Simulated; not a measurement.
# Sm6Sb2O6, PBE: a self-consistent calculation at fixed positions

Program: an electronic-structure code (development build), plane waves with its own PAW datasets. The cell is strained, with displaced atoms. It was generated, and needn't be a real material.

## Input

Lengths are in Å, energies in eV and positions fractional. Keys for the starting density, mixing and convergence are left out.

```yaml
crystal:
  lattice:
    - [-0.005283, 3.830324, -0.035198]
    - [6.596175, -1.924078, -0.080952]
    - [-0.850141, 2.010019, -10.196449]
  atoms:
    - { symbol: Sm, position: [0.105638, 0.798429, 0.549721] }
    - { symbol: Sm, position: [0.885401, 0.189363, 0.444042] }
    - { symbol: Sm, position: [0.343372, 0.873088, 0.195038] }
    - { symbol: Sm, position: [0.639932, 0.097702, 0.798156] }
    - { symbol: Sm, position: [0.868379, 0.651324, 0.901607] }
    - { symbol: Sm, position: [0.103326, 0.357174, 0.106621] }
    - { symbol: Sb, position: [0.386511, 0.439092, 0.682566] }
    - { symbol: Sb, position: [0.620879, 0.561678, 0.319875] }
    - { symbol: O, position: [0.324132, 0.031252, 0.417197] }
    - { symbol: O, position: [0.678563, 0.971177, 0.582339] }
    - { symbol: O, position: [0.319607, 0.676811, 0.0143] }
    - { symbol: O, position: [0.680429, 0.304319, 0.99643] }
    - { symbol: O, position: [0.953901, 0.065347, 0.194889] }
    - { symbol: O, position: [0.078719, 0.941679, 0.803711] }
kpoints:
  mp_grid: { grid: [5, 3, 2], shift: [0.5, 0.5, 0.0] }
magnetization:
  spin_polarized: false
scf:
  occupations: { method: fermi_dirac }
  lower_state_search: "off"
hamiltonian:
  pseudopotentials: { kind: paw }
  xc: pbe
basis:
  ecutwfc: 420
```

## Result

- Free energy: -65836.1329 eV per cell, -4702.5809 eV per atom (its zero depends on the PAW datasets)
- Energy extrapolated to zero smearing: -65834.0776 eV per cell
- Valence electrons: 162
- k-points at the start of the run: 16
- Spin: not polarised

Electrons near each atom are the smooth valence density's integral over a sphere (radii in Å: Sm 1.40, Sb 1.40, O 0.95). The spheres may overlap, only waves up to 11 Å⁻¹ are summed, and the values aren't ionic charges.

| Atom | Electrons |
|---|---|
| Sm 1 | 13.93 |
| Sm 2 | 13.98 |
| Sm 3 | 13.89 |
| Sm 4 | 13.94 |
| Sm 5 | 13.91 |
| Sm 6 | 13.99 |
| Sb 7 | 13.21 |
| Sb 8 | 13.27 |
| O 9 | 5.77 |
| O 10 | 5.78 |
| O 11 | 5.74 |
| O 12 | 5.69 |
| O 13 | 5.68 |
| O 14 | 5.73 |

Long-wave Fourier components of the smooth valence density, as its integral over the cell times exp(-iG·r), in electrons:

| h k l | d, Å | Re | Im |
|---|---|---|---|
| 0 0 1 | 10.189 | -1.33 | -1.28 |
| 0 1 0 | 6.579 | 6.07 | 2.15 |
| 0 1 -1 | 5.707 | -14.9 | -1.29 |
| 0 1 1 | 5.363 | -15.3 | 2.59 |
| 0 0 2 | 5.095 | -1.46 | -1.00 |
| 0 1 -2 | 4.168 | -2.72 | -1.06 |
| 0 1 2 | 3.902 | -5.62 | 2.34 |
| 1 -1 1 | 3.643 | 1.56 | 1.85 |
| 1 0 0 | 3.618 | 3.87 | 0.60 |
| 1 0 1 | 3.617 | -5.82 | -2.78 |
| 1 -1 0 | 3.597 | -7.82 | 0.48 |
| 0 0 3 | 3.396 | -13.5 | -2.63 |
| 0 2 0 | 3.289 | 5.94 | -1.66 |
| 1 -1 2 | 3.286 | 8.03 | 1.78 |

This state isn't known to be the ground state.
